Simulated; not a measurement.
# AuCl2, r2SCAN: a self-consistent calculation at fixed positions

Program: an electronic-structure code (development build), plane waves with its own PAW datasets. The system is an isolated atom, molecule or cluster in a periodic box.

## Input

Lengths are in Å, energies in eV and positions fractional. Keys for the starting density, mixing and convergence are left out.

```yaml
crystal:
  lattice:
    - [11.983349, 0.0, 0.0]
    - [0.0, 11.983349, 0.0]
    - [0.0, 0.0, 11.983349]
  atoms:
    - { symbol: Au, position: [0.5, 0.5, 0.5] }
    - { symbol: Cl, position: [0.666097598, 0.5, 0.615226973] }
    - { symbol: Cl, position: [0.333902402, 0.5, 0.615226973] }
kpoints:
  mp_grid: { grid: [1, 1, 1], shift: [0.0, 0.0, 0.0] }
magnetization:
  spin_polarized: false
scf:
  occupations: { method: gaussian, width: 0.0189 }
  lower_state_search: "off"
hamiltonian:
  pseudopotentials: { kind: paw }
  xc: r2scan
basis:
  ecutwfc: 500
```

## Result

- Free energy: -15328.9781 eV per cell, -5109.6594 eV per atom (its zero depends on the PAW datasets)
- Energy extrapolated to zero smearing: -15328.9727 eV per cell
- Valence electrons: 33
- k-points at the start of the run: 1
- Spin: not polarised

Electrons near each atom are the smooth valence density's integral over a sphere (radii in Å: Au 1.40, Cl 1.28). The spheres may overlap, only waves up to 11 Å⁻¹ are summed, and the values aren't ionic charges.

| Atom | Electrons |
|---|---|
| Au 1 | 17.56 |
| Cl 2 | 6.07 |
| Cl 3 | 6.07 |

Long-wave Fourier components of the smooth valence density, as its integral over the cell times exp(-iG·r), in electrons:

| h k l | d, Å | Re | Im |
|---|---|---|---|
| 0 0 1 | 11.983 | -28.3 | 9.11 |
| 0 1 0 | 11.983 | -31.7 | 0.00 |
| 1 0 0 | 11.983 | -25.0 | 0.00 |
| 0 1 1 | 8.473 | 27.3 | -8.67 |
| 0 1 -1 | 8.473 | 27.3 | 8.67 |
| 1 0 1 | 8.473 | 22.4 | -4.45 |
| 1 0 -1 | 8.473 | 22.4 | 4.45 |
| 1 1 0 | 8.473 | 24.1 | 0.00 |
| 1 -1 0 | 8.473 | 24.1 | 0.00 |
| 1 1 1 | 6.919 | -21.6 | 4.24 |
| 1 1 -1 | 6.919 | -21.6 | -4.24 |
| 1 -1 1 | 6.919 | -21.6 | 4.24 |
| 1 -1 -1 | 6.919 | -21.6 | -4.24 |
| 0 0 2 | 5.992 | 18.0 | -11.9 |

This state isn't known to be the ground state.
